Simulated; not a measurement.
# Li4La4Pt2, r2SCAN: a self-consistent calculation at fixed positions

Program: an electronic-structure code (development build), plane waves with its own PAW datasets. The cell is a known structure type with other elements put in, then strained and with its atoms displaced. It was generated, and needn't be a real material.

## Input

Lengths are in Å, energies in eV and positions fractional. Keys for the starting density, mixing and convergence are left out.

```yaml
crystal:
  lattice:
    - [7.905419, 0.061868, -0.202849]
    - [0.061868, 8.016301, -0.020231]
    - [-0.101492, -0.010122, 4.002736]
  atoms:
    - { symbol: Li, position: [0.378803, 0.891126, 0.051032] }
    - { symbol: Li, position: [0.10664, 0.372008, 0.009759] }
    - { symbol: Li, position: [0.627, 0.104471, 0.97255] }
    - { symbol: Li, position: [0.877788, 0.643243, 0.974618] }
    - { symbol: La, position: [0.185618, 0.682941, 0.478251] }
    - { symbol: La, position: [0.325247, 0.170519, 0.503333] }
    - { symbol: La, position: [0.827669, 0.32691, 0.505985] }
    - { symbol: La, position: [0.686753, 0.83284, 0.464991] }
    - { symbol: Pt, position: [0.999995, 0.003452, 0.975945] }
    - { symbol: Pt, position: [0.498296, 0.48222, 0.93876] }
kpoints:
  mp_grid: { grid: [3, 3, 5], shift: [0.0, 0.0, 0.5] }
magnetization:
  spin_polarized: false
scf:
  occupations: { method: gaussian, width: 0.0793 }
  lower_state_search: "off"
hamiltonian:
  pseudopotentials: { kind: paw }
  xc: r2scan
basis:
  ecutwfc: 500
```

## Result

- Free energy: -50953.1167 eV per cell, -5095.3117 eV per atom (its zero depends on the PAW datasets)
- Energy extrapolated to zero smearing: -50953.0956 eV per cell
- Valence electrons: 92
- k-points at the start of the run: 23
- Spin: not polarised

Electrons near each atom are the smooth valence density's integral over a sphere (radii in Å: Li 1.40, La 1.40, Pt 1.40). The spheres may overlap, only waves up to 11 Å⁻¹ are summed, and the values aren't ionic charges.

| Atom | Electrons |
|---|---|
| Li 1 | 2.85 |
| Li 2 | 2.79 |
| Li 3 | 2.83 |
| Li 4 | 2.80 |
| La 5 | 8.14 |
| La 6 | 8.17 |
| La 7 | 8.15 |
| La 8 | 8.19 |
| Pt 9 | 16.75 |
| Pt 10 | 16.74 |

Long-wave Fourier components of the smooth valence density, as its integral over the cell times exp(-iG·r), in electrons:

| h k l | d, Å | Re | Im |
|---|---|---|---|
| 0 1 0 | 8.015 | 1.77 | -1.85 |
| 1 0 0 | 7.897 | 0.40 | 0.06 |
| 1 1 0 | 5.669 | 19.5 | 1.64 |
| 1 -1 0 | 5.583 | 19.5 | -1.16 |
| 0 2 0 | 4.008 | 14.0 | 3.11 |
| 0 0 1 | 3.999 | 11.2 | 5.36 |
| 2 0 0 | 3.949 | 13.0 | 1.52 |
| 1 0 -1 | 3.643 | 1.54 | 2.55 |
| 1 2 0 | 3.596 | -11.0 | -2.25 |
| 0 1 -1 | 3.585 | -1.86 | 2.07 |
| 0 1 1 | 3.572 | 3.49 | -4.88 |
| 2 1 0 | 3.564 | 7.64 | -3.49 |
| 1 -2 0 | 3.552 | 8.32 | 2.89 |
| 2 -1 0 | 3.521 | -8.88 | 2.49 |

This state isn't known to be the ground state.
